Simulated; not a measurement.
# Ni4F8, r2SCAN +U: a self-consistent calculation at fixed positions

Program: an electronic-structure code (development build), plane waves with its own PAW datasets. The cell matches entry 9009077 of the Crystallography Open Database, at 1.038 times its volume per atom.

## Input

Lengths are in Å, energies in eV and positions fractional. Keys for the starting density, mixing and convergence are left out.

```yaml
crystal:
  lattice:
    - [9.41867704, 0.0, 0.0]
    - [0.0, 4.70933852, 0.0]
    - [0.0, 0.0, 3.12254682]
  atoms:
    - { symbol: Ni, position: [0.0, 0.0, 0.0] }
    - { symbol: Ni, position: [0.5, 0.0, 0.0] }
    - { symbol: Ni, position: [0.25, 0.5, 0.5] }
    - { symbol: Ni, position: [0.75, 0.5, 0.5] }
    - { symbol: F, position: [0.151, 0.302, 0.0] }
    - { symbol: F, position: [0.651, 0.302, 0.0] }
    - { symbol: F, position: [0.099, 0.802, 0.5] }
    - { symbol: F, position: [0.599, 0.802, 0.5] }
    - { symbol: F, position: [0.349, 0.698, 0.0] }
    - { symbol: F, position: [0.849, 0.698, 0.0] }
    - { symbol: F, position: [0.401, 0.198, 0.5] }
    - { symbol: F, position: [0.901, 0.198, 0.5] }
kpoints:
  mp_grid: { grid: [2, 4, 6], shift: [0.5, 0.0, 0.0] }
magnetization:
  spin_polarized: true
scf:
  occupations: { method: fermi_dirac }
hamiltonian:
  pseudopotentials: { kind: paw }
  xc: r2scan
  hubbard:
    projectors: all-electron-ortho-atomic
    sites: [{ species: Ni, l: d, u_eff: 3.38 }]
basis:
  ecutwfc: 500
```

## Result

- Free energy: -29861.6151 eV per cell, -2488.4679 eV per atom (its zero depends on the PAW datasets)
- Energy extrapolated to zero smearing: -29861.6151 eV per cell
- Valence electrons: 128
- k-points at the start of the run: 24 (the crystal's symmetry wasn't imposed)
- Spin: collinear
- Total spin moment of the cell: about 0.0 μB

Electrons near each atom are the smooth valence density's integral over a sphere (radii in Å: Ni 1.38, F 0.96). The spheres may overlap, only waves up to 11 Å⁻¹ are summed, and the values aren't ionic charges. The spin moments are the program's own, from other spheres that don't overlap.

| Atom | Electrons | Spin moment, μB |
|---|---|---|
| Ni 1 | 17.41 | -1.77 |
| Ni 2 | 17.41 | -1.77 |
| Ni 3 | 17.41 | 1.77 |
| Ni 4 | 17.41 | 1.77 |
| F 5 | 6.77 | 0.03 |
| F 6 | 6.77 | 0.03 |
| F 7 | 6.77 | -0.03 |
| F 8 | 6.77 | -0.03 |
| F 9 | 6.77 | 0.03 |
| F 10 | 6.77 | 0.03 |
| F 11 | 6.77 | -0.03 |
| F 12 | 6.77 | -0.03 |

Long-wave Fourier components of the smooth valence density, as its integral over the cell times exp(-iG·r), in electrons:

| h k l | d, Å | Re | Im |
|---|---|---|---|
| 2 1 0 | 3.330 | 60.4 | 0.00 |
| 2 -1 0 | 3.330 | 60.4 | 0.00 |
| 0 1 1 | 2.602 | 37.0 | 0.00 |
| 0 1 -1 | 2.602 | 37.0 | 0.00 |
| 2 0 1 | 2.602 | 37.0 | 0.00 |
| 2 0 -1 | 2.602 | 37.0 | 0.00 |
| 0 2 0 | 2.355 | 17.6 | 0.00 |
| 4 0 0 | 2.355 | 17.6 | 0.00 |
| 2 1 1 | 2.278 | -32.6 | 0.00 |
| 2 1 -1 | 2.278 | -32.6 | 0.00 |
| 2 -1 1 | 2.278 | 32.6 | 0.00 |
| 2 -1 -1 | 2.278 | 32.6 | 0.00 |
| 2 2 0 | 2.106 | 19.5 | 0.00 |
| 2 -2 0 | 2.106 | -19.5 | 0.00 |

This state isn't known to be the ground state.
